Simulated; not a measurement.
# Ba2BiYO6, a composed functional: a self-consistent calculation at fixed positions

Program: an electronic-structure code (development build), plane waves with its own PAW datasets. The cell is disordered. It was generated, and needn't be a real material.

## Input

Lengths are in Å, energies in eV and positions fractional. Keys for the starting density, mixing and convergence are left out.

```yaml
crystal:
  lattice:
    - [6.113707, 0.324876, 0.60026]
    - [-0.237113, 5.864781, 0.070119]
    - [-1.106879, -0.408848, 4.598852]
  atoms:
    - { symbol: Ba, position: [0.385353, 0.202201, 0.880377] }
    - { symbol: Ba, position: [0.167489, 0.689108, 0.56845] }
    - { symbol: Bi, position: [0.79763, 0.416207, 0.210259] }
    - { symbol: "Y", position: [0.673007, 0.794742, 0.600308] }
    - { symbol: O, position: [0.164108, 0.884133, 0.087226] }
    - { symbol: O, position: [0.865316, 0.164353, 0.724819] }
    - { symbol: O, position: [0.963542, 0.022992, 0.259255] }
    - { symbol: O, position: [0.131035, 0.258916, 0.357774] }
    - { symbol: O, position: [0.460722, 0.419732, 0.380391] }
    - { symbol: O, position: [0.010213, 0.399208, 0.881687] }
kpoints:
  mp_grid: { grid: [3, 3, 4], shift: [0.5, 0.0, 0.0] }
magnetization:
  spin_polarized: false
scf:
  occupations: { method: fermi_dirac }
  lower_state_search: "off"
hamiltonian:
  pseudopotentials: { kind: paw }
  xc: { exchange: rpw86, correlation: lda }
basis:
  ecutwfc: 420
```

## Result

- Free energy: -32126.4032 eV per cell, -3212.6403 eV per atom (its zero depends on the PAW datasets)
- Energy extrapolated to zero smearing: -32126.3213 eV per cell
- Valence electrons: 82
- k-points at the start of the run: 19
- Spin: not polarised

Electrons near each atom are the smooth valence density's integral over a sphere (radii in Å: Ba 1.40, Bi 1.40, Y 1.40, O 0.95). The spheres may overlap, only waves up to 11 Å⁻¹ are summed, and the values aren't ionic charges.

| Atom | Electrons |
|---|---|
| Ba 1 | 7.49 |
| Ba 2 | 7.57 |
| Bi 3 | 12.97 |
| Y 4 | 8.90 |
| O 5 | 5.52 |
| O 6 | 5.49 |
| O 7 | 5.42 |
| O 8 | 5.53 |
| O 9 | 5.62 |
| O 10 | 5.59 |

Long-wave Fourier components of the smooth valence density, as the integral over the cell of the density times exp(-iG·r), in electrons:

| h k l | d, Å | Re | Im |
|---|---|---|---|
| 1 0 0 | 6.090 | 13.8 | 3.07 |
| 0 1 0 | 5.857 | -6.11 | -11.6 |
| 0 0 1 | 4.690 | -4.49 | -6.61 |
| 1 1 0 | 4.231 | 4.88 | -8.84 |
| 1 -1 0 | 4.212 | 1.28 | -0.71 |
| 1 0 -1 | 3.999 | 3.12 | 2.69 |
| 0 1 -1 | 3.781 | 7.66 | -13.3 |
| 0 1 1 | 3.552 | -2.76 | -1.30 |
| 1 0 1 | 3.486 | 5.58 | -6.58 |
| 1 1 -1 | 3.394 | 8.24 | 5.27 |
| 1 -1 -1 | 3.218 | 1.60 | -4.93 |
| 1 -1 1 | 3.056 | -19.2 | -15.2 |
| 2 0 0 | 3.045 | -1.85 | 0.08 |
| 1 1 1 | 2.938 | -6.66 | -15.3 |

This state isn't known to be the ground state.
